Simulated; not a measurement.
# RuNiLiO6Ag3, PBE +U: a self-consistent calculation at fixed positions

Program: an electronic-structure code (development build), plane waves with its own PAW datasets. The cell is a crystal's, with a point defect. It was generated, and needn't be a real material.

## Input

Lengths are in Å, energies in eV and positions fractional. Keys for the starting density, mixing and convergence are left out.

```yaml
crystal:
  lattice:
    - [2.64929, 4.45594, 0.060829]
    - [2.595137, -4.424619, 0.048243]
    - [1.643019, 0.001844, -6.188055]
  atoms:
    - { symbol: Ru, position: [0.333757, 0.652464, 0.992764] }
    - { symbol: Ni, position: [0.664208, 0.320399, 0.006491] }
    - { symbol: Li, position: [0.992724, 0.997757, 0.996226] }
    - { symbol: O, position: [0.390729, 0.387401, 0.859932] }
    - { symbol: O, position: [0.600652, 0.593207, 0.155425] }
    - { symbol: O, position: [0.713931, 0.077835, 0.831866] }
    - { symbol: O, position: [0.925711, 0.276425, 0.168872] }
    - { symbol: O, position: [0.274395, 0.922964, 0.161469] }
    - { symbol: O, position: [0.066799, 0.718233, 0.835945] }
    - { symbol: Ag, position: [0.837584, 0.185478, 0.511545] }
    - { symbol: Ag, position: [0.176764, 0.824957, 0.495017] }
    - { symbol: Ag, position: [0.493818, 0.48638, 0.506931] }
kpoints:
  mp_grid: { grid: [4, 4, 3], shift: [0.0, 0.5, 0.5] }
magnetization:
  spin_polarized: true
scf:
  occupations: { method: fermi_dirac }
hamiltonian:
  pseudopotentials: { kind: paw }
  xc: pbe
  hubbard: { projectors: atomic, sites: [{ species: Ni, l: d, u_eff: 4.51 }] }
basis:
  ecutwfc: 420
```

## Result

- Free energy: -38091.2118 eV per cell, -3174.2677 eV per atom (its zero depends on the PAW datasets)
- Energy extrapolated to zero smearing: -38091.1556 eV per cell
- Valence electrons: 130
- k-points at the start of the run: 24
- Spin: collinear
- Total spin moment of the cell: about -1.6 μB

Electrons near each atom are the smooth valence density's integral over a sphere (radii in Å: Ru 1.40, Ni 1.38, Li 1.40, O 0.95, Ag 1.40). The spheres may overlap, only waves up to 11 Å⁻¹ are summed, and the values aren't ionic charges. The spin moments are the program's own, from other spheres that don't overlap.

| Atom | Electrons | Spin moment, μB |
|---|---|---|
| Ru 1 | 15.90 | -1.11 |
| Ni 2 | 18.45 | 0.87 |
| Li 3 | 3.66 | -0.01 |
| O 4 | 5.74 | -0.18 |
| O 5 | 5.65 | -0.17 |
| O 6 | 5.67 | -0.05 |
| O 7 | 5.63 | -0.04 |
| O 8 | 5.65 | -0.07 |
| O 9 | 5.65 | -0.09 |
| Ag 10 | 18.16 | -0.03 |
| Ag 11 | 18.11 | -0.03 |
| Ag 12 | 17.99 | -0.03 |

Eigenvalues of the Hubbard occupation matrices (spin up; spin down):

- Ni 2 3d: 0.73 0.97 0.99 0.99 1.00; 0.38 0.49 0.99 0.99 0.99

Long-wave Fourier components of the smooth valence density, as its integral over the cell times exp(-iG·r), in electrons:

| h k l | d, Å | Re | Im |
|---|---|---|---|
| 0 0 1 | 6.221 | 0.07 | 1.13 |
| 1 0 0 | 4.444 | -13.0 | 1.46 |
| 1 -1 0 | 4.440 | -16.4 | -2.88 |
| 0 1 0 | 4.397 | -14.5 | -6.27 |
| 1 0 1 | 4.028 | -12.1 | 3.57 |
| 0 1 1 | 3.998 | -8.98 | -2.68 |
| 1 -1 -1 | 3.618 | -6.27 | -2.14 |
| 1 -1 1 | 3.610 | -10.1 | -2.29 |
| 1 0 -1 | 3.309 | -10.8 | 4.06 |
| 0 1 -1 | 3.287 | -9.54 | -3.19 |
| 0 0 2 | 3.110 | 52.4 | -2.15 |
| 1 0 2 | 2.836 | -6.36 | 2.18 |
| 0 1 2 | 2.828 | -14.5 | -5.14 |
| 1 1 1 | 2.582 | -26.7 | 2.57 |

This state isn't known to be the ground state.
